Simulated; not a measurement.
# Si2Ru3La, PBE: a self-consistent calculation at fixed positions

Program: an electronic-structure code (development build), plane waves with its own PAW datasets. The cell is a known structure type with other elements put in, then strained and with its atoms displaced. It was generated, and needn't be a real material.

## Input

Lengths are in Å, energies in eV and positions fractional. Keys for the starting density, mixing and convergence are left out.

```yaml
crystal:
  lattice:
    - [3.005601, 5.205709, 0.000264]
    - [-3.009021, 5.207683, -9.3e-05]
    - [0.000191, 5.3e-05, 3.226822]
  atoms:
    - { symbol: Si, position: [0.332198, 0.338472, 0.998613] }
    - { symbol: Si, position: [0.660729, 0.669374, 0.99065] }
    - { symbol: Ru, position: [0.497406, 0.502374, 0.481992] }
    - { symbol: Ru, position: [0.504725, 0.004488, 0.496013] }
    - { symbol: Ru, position: [0.996224, 0.498643, 0.496784] }
    - { symbol: La, position: [0.993984, 0.00573, 0.008345] }
kpoints:
  mp_grid: { grid: [4, 4, 6], shift: [0.0, 0.5, 0.0] }
magnetization:
  spin_polarized: false
scf:
  occupations: { method: gaussian, width: 0.0153 }
  lower_state_search: "off"
hamiltonian:
  pseudopotentials: { kind: paw }
  xc: pbe
basis:
  ecutwfc: 420
```

## Result

- Free energy: -25161.3827 eV per cell, -4193.5638 eV per atom (its zero depends on the PAW datasets)
- Energy extrapolated to zero smearing: -25161.3821 eV per cell
- Valence electrons: 67
- k-points at the start of the run: 48
- Spin: not polarised

Electrons near each atom are the smooth valence density's integral over a sphere (radii in Å: Si 1.40, Ru 1.40, La 1.40). The spheres may overlap, only waves up to 11 Å⁻¹ are summed, and the values aren't ionic charges.

| Atom | Electrons |
|---|---|
| Si 1 | 4.24 |
| Si 2 | 4.22 |
| Ru 3 | 15.45 |
| Ru 4 | 15.41 |
| Ru 5 | 15.40 |
| La 6 | 8.22 |

Long-wave Fourier components of the smooth valence density, as its integral over the cell times exp(-iG·r), in electrons:

| h k l | d, Å | Re | Im |
|---|---|---|---|
| 0 1 0 | 5.210 | -8.54 | -0.50 |
| 1 0 0 | 5.207 | -8.56 | 0.73 |
| 1 1 0 | 5.207 | -8.36 | 0.39 |
| 0 0 1 | 3.227 | -23.7 | -1.80 |
| 1 -1 0 | 3.007 | -3.74 | 0.56 |
| 1 2 0 | 3.007 | -3.70 | 1.17 |
| 2 1 0 | 3.006 | -3.76 | -1.36 |
| 0 1 -1 | 2.743 | 11.4 | -0.67 |
| 0 1 1 | 2.743 | 11.3 | 0.86 |
| 1 0 1 | 2.743 | 11.3 | 0.63 |
| 1 1 1 | 2.743 | 11.5 | -1.05 |
| 1 1 -1 | 2.743 | 11.4 | 0.59 |
| 1 0 -1 | 2.743 | 11.4 | -1.07 |
| 0 2 0 | 2.605 | 27.3 | -0.77 |

This state isn't known to be the ground state.
